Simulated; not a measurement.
# TeCs2Br6, r2SCAN: a self-consistent calculation at fixed positions

Program: an electronic-structure code (development build), plane waves with its own PAW datasets. The cell is a known structure type with other elements put in, at an estimated volume. It was generated, and needn't be a real material.

## Input

Lengths are in Å, energies in eV and positions fractional. Keys for the starting density, mixing and convergence are left out.

```yaml
crystal:
  lattice:
    - [0.0, 5.494342, 5.494342]
    - [5.494342, 0.0, 5.494342]
    - [5.494342, 5.494342, 0.0]
  atoms:
    - { symbol: Te, position: [0.0, 0.0, 0.0] }
    - { symbol: Cs, position: [0.25, 0.25, 0.25] }
    - { symbol: Cs, position: [0.75, 0.75, 0.75] }
    - { symbol: Br, position: [0.76, 0.24, 0.24] }
    - { symbol: Br, position: [0.24, 0.76, 0.24] }
    - { symbol: Br, position: [0.24, 0.76, 0.76] }
    - { symbol: Br, position: [0.76, 0.24, 0.76] }
    - { symbol: Br, position: [0.24, 0.24, 0.76] }
    - { symbol: Br, position: [0.76, 0.76, 0.24] }
kpoints:
  mp_grid: { grid: [3, 3, 3], shift: [0.0, 0.0, 0.0] }
magnetization:
  spin_polarized: false
scf:
  occupations: { method: fermi_dirac }
  lower_state_search: "off"
hamiltonian:
  pseudopotentials: { kind: paw }
  xc: r2scan
basis:
  ecutwfc: 500
```

## Result

- Free energy: -35134.8236 eV per cell, -3903.8693 eV per atom (its zero depends on the PAW datasets)
- Energy extrapolated to zero smearing: -35134.8236 eV per cell
- Valence electrons: 76
- k-points at the start of the run: 4
- Spin: not polarised

Electrons near each atom are the smooth valence density's integral over a sphere (radii in Å: Te 1.40, Cs 1.40, Br 1.40). The spheres may overlap, only waves up to 11 Å⁻¹ are summed, and the values aren't ionic charges.

| Atom | Electrons |
|---|---|
| Te 1 | 13.92 |
| Cs 2 | 6.67 |
| Cs 3 | 6.67 |
| Br 4 | 6.10 |
| Br 5 | 6.10 |
| Br 6 | 6.10 |
| Br 7 | 6.10 |
| Br 8 | 6.10 |
| Br 9 | 6.10 |

Long-wave Fourier components of the smooth valence density, as its integral over the cell times exp(-iG·r), in electrons:

| h k l | d, Å | Re | Im |
|---|---|---|---|
| 0 0 1 | 6.344 | 15.8 | 0.00 |
| 0 1 0 | 6.344 | 15.8 | 0.00 |
| 1 0 0 | 6.344 | 15.8 | 0.00 |
| 1 1 1 | 6.344 | 15.8 | 0.00 |
| 0 1 1 | 5.494 | 11.6 | 0.00 |
| 1 0 1 | 5.494 | 11.6 | 0.00 |
| 1 1 0 | 5.494 | 11.6 | 0.00 |
| 0 1 -1 | 3.885 | 11.7 | 0.00 |
| 1 0 -1 | 3.885 | 11.7 | 0.00 |
| 1 1 2 | 3.885 | 11.7 | 0.00 |
| 1 2 1 | 3.885 | 11.7 | 0.00 |
| 1 -1 0 | 3.885 | 11.7 | 0.00 |
| 2 1 1 | 3.885 | 11.7 | 0.00 |
| 0 1 2 | 3.313 | 9.51 | 0.00 |

This state isn't known to be the ground state.
